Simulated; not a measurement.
# Pt4C4H2Li2, RPBE: a self-consistent calculation at fixed positions

Program: an electronic-structure code (development build), plane waves with its own PAW datasets. The cell is a known structure type with other elements put in, at an estimated volume. It was generated, and needn't be a real material.

## Input

Lengths are in Å, energies in eV and positions fractional. Keys for the starting density, mixing and convergence are left out.

```yaml
crystal:
  lattice:
    - [3.661257, 0.0, 0.0]
    - [1.060966, 5.300007, 0.0]
    - [0.48327, 1.81485, 7.976281]
  atoms:
    - { symbol: Pt, position: [0.89721, 0.81525, 0.71909] }
    - { symbol: Pt, position: [0.10279, 0.18475, 0.28091] }
    - { symbol: Pt, position: [0.59625, 0.27147, 0.64509] }
    - { symbol: Pt, position: [0.40375, 0.72853, 0.35491] }
    - { symbol: C, position: [0.7996, 0.06094, 0.75257] }
    - { symbol: C, position: [0.2004, 0.93906, 0.24743] }
    - { symbol: C, position: [0.9194, 0.10644, 0.93227] }
    - { symbol: C, position: [0.0806, 0.89356, 0.06773] }
    - { symbol: H, position: [0.860289, 0.321404, 0.94742] }
    - { symbol: H, position: [0.139711, 0.678596, 0.05258] }
    - { symbol: Li, position: [0.4499, 0.6788, 0.6228] }
    - { symbol: Li, position: [0.5501, 0.3212, 0.3772] }
kpoints:
  mp_grid: { grid: [5, 4, 3], shift: [0.0, 0.5, 0.0] }
magnetization:
  spin_polarized: false
scf:
  occupations: { method: fermi_dirac }
  lower_state_search: "off"
hamiltonian:
  pseudopotentials: { kind: paw }
  xc: rpbe
basis:
  ecutwfc: 420
```

## Result

- Free energy: -51558.9459 eV per cell, -4296.5788 eV per atom (its zero depends on the PAW datasets)
- Energy extrapolated to zero smearing: -51558.9181 eV per cell
- Valence electrons: 96
- k-points at the start of the run: 30
- Spin: not polarised

Electrons near each atom are the smooth valence density's integral over a sphere (radii in Å: Pt 1.40, C 1.06, H 0.66, Li 1.40). The spheres may overlap, only waves up to 11 Å⁻¹ are summed, and the values aren't ionic charges.

| Atom | Electrons |
|---|---|
| Pt 1 | 18.33 |
| Pt 2 | 18.33 |
| Pt 3 | 18.39 |
| Pt 4 | 18.39 |
| C 5 | 8.05 |
| C 6 | 8.05 |
| C 7 | 4.15 |
| C 8 | 4.15 |
| H 9 | 0.77 |
| H 10 | 0.77 |
| Li 11 | 4.64 |
| Li 12 | 4.64 |

Long-wave Fourier components of the smooth valence density, as its integral over the cell times exp(-iG·r), in electrons:

| h k l | d, Å | Re | Im |
|---|---|---|---|
| 0 0 1 | 7.976 | -22.2 | 0.00 |
| 0 1 0 | 5.168 | 16.5 | 0.00 |
| 0 1 1 | 4.857 | 3.71 | 0.00 |
| 0 0 2 | 3.988 | -32.0 | 0.00 |
| 0 1 -1 | 3.955 | 6.76 | 0.00 |
| 1 0 0 | 3.590 | 2.66 | 0.00 |
| 0 1 2 | 3.563 | -19.3 | 0.00 |
| 1 0 1 | 3.292 | -14.1 | 0.00 |
| 1 0 -1 | 3.256 | 45.2 | 0.00 |
| 1 1 0 | 3.248 | 21.7 | 0.00 |
| 1 1 1 | 3.183 | -41.7 | 0.00 |
| 0 1 -2 | 2.865 | -2.53 | 0.00 |
| 1 1 -1 | 2.860 | 27.8 | 0.00 |
| 1 1 2 | 2.731 | 21.1 | 0.00 |

This state isn't known to be the ground state.
